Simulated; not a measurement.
# Se2FeRb, a composed functional: a self-consistent calculation at fixed positions

Program: an electronic-structure code (development build), plane waves with its own PAW datasets. The cell is a known structure type with other elements put in, then strained and with its atoms displaced. It was generated, and needn't be a real material.

## Input

Lengths are in Å, energies in eV and positions fractional. Keys for the starting density, mixing and convergence are left out.

```yaml
crystal:
  lattice:
    - [2.079738, 3.434169, -0.040094]
    - [-2.21561, 3.512615, 0.01594]
    - [-0.059311, -2.341627, 7.54104]
  atoms:
    - { symbol: Se, position: [0.228143, 0.230723, 0.684709] }
    - { symbol: Se, position: [0.78953, 0.751832, 0.308262] }
    - { symbol: Fe, position: [0.447347, 0.530336, 0.502551], spin: 4.0 }
    - { symbol: Rb, position: [0.980935, 0.016654, 0.004276] }
kpoints:
  mp_grid: { grid: [3, 3, 1], shift: [0, 0, 0] }
magnetization:
  spin_polarized: true
scf:
  occupations: { method: gaussian, width: 0.0185 }
hamiltonian:
  pseudopotentials: { kind: paw }
  xc: { exchange: pbesol, correlation: pbesol, exx: { coeff: 0.111 } }
basis:
  ecutwfc: 420
```

## Result

The hybrid ran on the mesh above. Its free energy and density were then corrected to a 5×5×3 mesh, by adding the change that a PBEsol run showed between the two meshes.

- Free energy: -18539.0979 eV per cell, -4634.7745 eV per atom (its zero depends on the PAW datasets)
- Valence electrons: 57
- k-points at the start of the run: 5
- Spin: collinear
- Total spin moment of the cell: about 5.5 μB

Electrons near each atom are the smooth valence density's integral over a sphere (radii in Å: Se 1.40, Fe 1.40, Rb 1.40). The spheres may overlap, only waves up to 11 Å⁻¹ are summed, and the values aren't ionic charges. The spin moments are the program's own, from other spheres that don't overlap.

| Atom | Electrons | Spin moment, μB |
|---|---|---|
| Se 1 | 14.96 | 0.32 |
| Se 2 | 14.97 | 0.31 |
| Fe 3 | 14.75 | 3.82 |
| Rb 4 | 7.48 | 0.03 |

Long-wave Fourier components of the smooth valence density, as the integral over the cell of the density times exp(-iG·r), in electrons:

| h k l | d, Å | Re | Im |
|---|---|---|---|
| 0 0 1 | 7.531 | -18.6 | -0.23 |
| 0 0 2 | 3.765 | -0.04 | -1.46 |
| 0 1 0 | 3.676 | -5.30 | 1.87 |
| 1 0 0 | 3.531 | -1.86 | -3.58 |
| 0 1 -1 | 3.508 | -5.87 | -3.25 |
| 1 0 -1 | 3.448 | -7.11 | 6.63 |
| 1 1 -1 | 3.435 | -3.88 | -1.73 |
| 1 1 0 | 3.311 | -6.06 | 1.75 |
| 0 1 1 | 3.131 | 35.7 | -1.37 |
| 1 0 1 | 2.994 | 32.9 | 3.22 |
| 1 1 -2 | 2.968 | 33.8 | 1.34 |
| 1 0 -2 | 2.848 | 5.18 | -4.39 |
| 0 1 -2 | 2.842 | 6.84 | 1.68 |
| 1 1 1 | 2.743 | 5.42 | -1.12 |

This state isn't known to be the ground state. The atoms' spin moments are those before the correction to the finer mesh.
